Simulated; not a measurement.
# SbCu3Se4, PBE: a self-consistent calculation at fixed positions

Program: an electronic-structure code (development build), plane waves with its own PAW datasets. The cell is a crystal's, with a point defect. It was generated, and needn't be a real material.

## Input

Lengths are in Å, energies in eV and positions fractional. Keys for the starting density, mixing and convergence are left out.

```yaml
crystal:
  lattice:
    - [0.016964, 5.546386, -0.013731]
    - [5.480832, 0.016964, 0.029398]
    - [2.719608, 2.795355, -5.590483]
  atoms:
    - { symbol: Sb, position: [0.485813, 0.495174, 0.013369] }
    - { symbol: Cu, position: [0.026513, 0.012124, 0.02751] }
    - { symbol: Se, position: [0.62296, 0.60462, 0.251047] }
    - { symbol: Se, position: [0.400023, 0.92156, 0.717588] }
    - { symbol: Se, position: [0.133116, 0.097555, 0.253891] }
    - { symbol: Se, position: [0.917623, 0.406757, 0.689872] }
    - { symbol: Cu, position: [0.727384, 0.220388, 0.50353] }
    - { symbol: Cu, position: [0.231362, 0.746319, 0.524309] }
kpoints:
  mp_grid: { grid: [4, 4, 3], shift: [0.0, 0.5, 0.5] }
magnetization:
  spin_polarized: false
scf:
  occupations: { method: fermi_dirac }
  lower_state_search: "off"
hamiltonian:
  pseudopotentials: { kind: paw }
  xc: pbe
basis:
  ecutwfc: 420
```

## Result

- Free energy: -48235.4266 eV per cell, -6029.4283 eV per atom (its zero depends on the PAW datasets)
- Energy extrapolated to zero smearing: -48235.4101 eV per cell
- Valence electrons: 136
- k-points at the start of the run: 24
- Spin: not polarised

Electrons near each atom are the smooth valence density's integral over a sphere (radii in Å: Sb 1.40, Cu 1.40, Se 1.40). The spheres may overlap, only waves up to 11 Å⁻¹ are summed, and the values aren't ionic charges.

| Atom | Electrons |
|---|---|
| Sb 1 | 13.29 |
| Cu 2 | 18.76 |
| Se 3 | 15.26 |
| Se 4 | 15.49 |
| Se 5 | 15.51 |
| Se 6 | 15.23 |
| Cu 7 | 19.10 |
| Cu 8 | 18.95 |

Long-wave Fourier components of the smooth valence density, as its integral over the cell times exp(-iG·r), in electrons:

| h k l | d, Å | Re | Im |
|---|---|---|---|
| 0 0 1 | 5.598 | -13.6 | -2.21 |
| 1 0 1 | 4.980 | 5.52 | -5.45 |
| 1 0 0 | 4.960 | 4.78 | -5.79 |
| 0 1 0 | 4.943 | 8.91 | -1.96 |
| 0 1 1 | 4.902 | 2.47 | -1.21 |
| 1 1 1 | 3.910 | -6.45 | -17.9 |
| 1 -1 0 | 3.886 | -5.86 | -6.68 |
| 1 1 0 | 3.212 | 45.7 | -38.4 |
| 1 -1 1 | 3.209 | 56.7 | -49.8 |
| 1 1 2 | 3.200 | 45.8 | 37.7 |
| 1 -1 -1 | 3.176 | 62.4 | 49.5 |
| 1 0 2 | 3.103 | 2.96 | -6.70 |
| 0 1 -1 | 3.100 | 5.63 | 0.91 |
| 1 0 -1 | 3.089 | 1.79 | -3.08 |

This state isn't known to be the ground state.
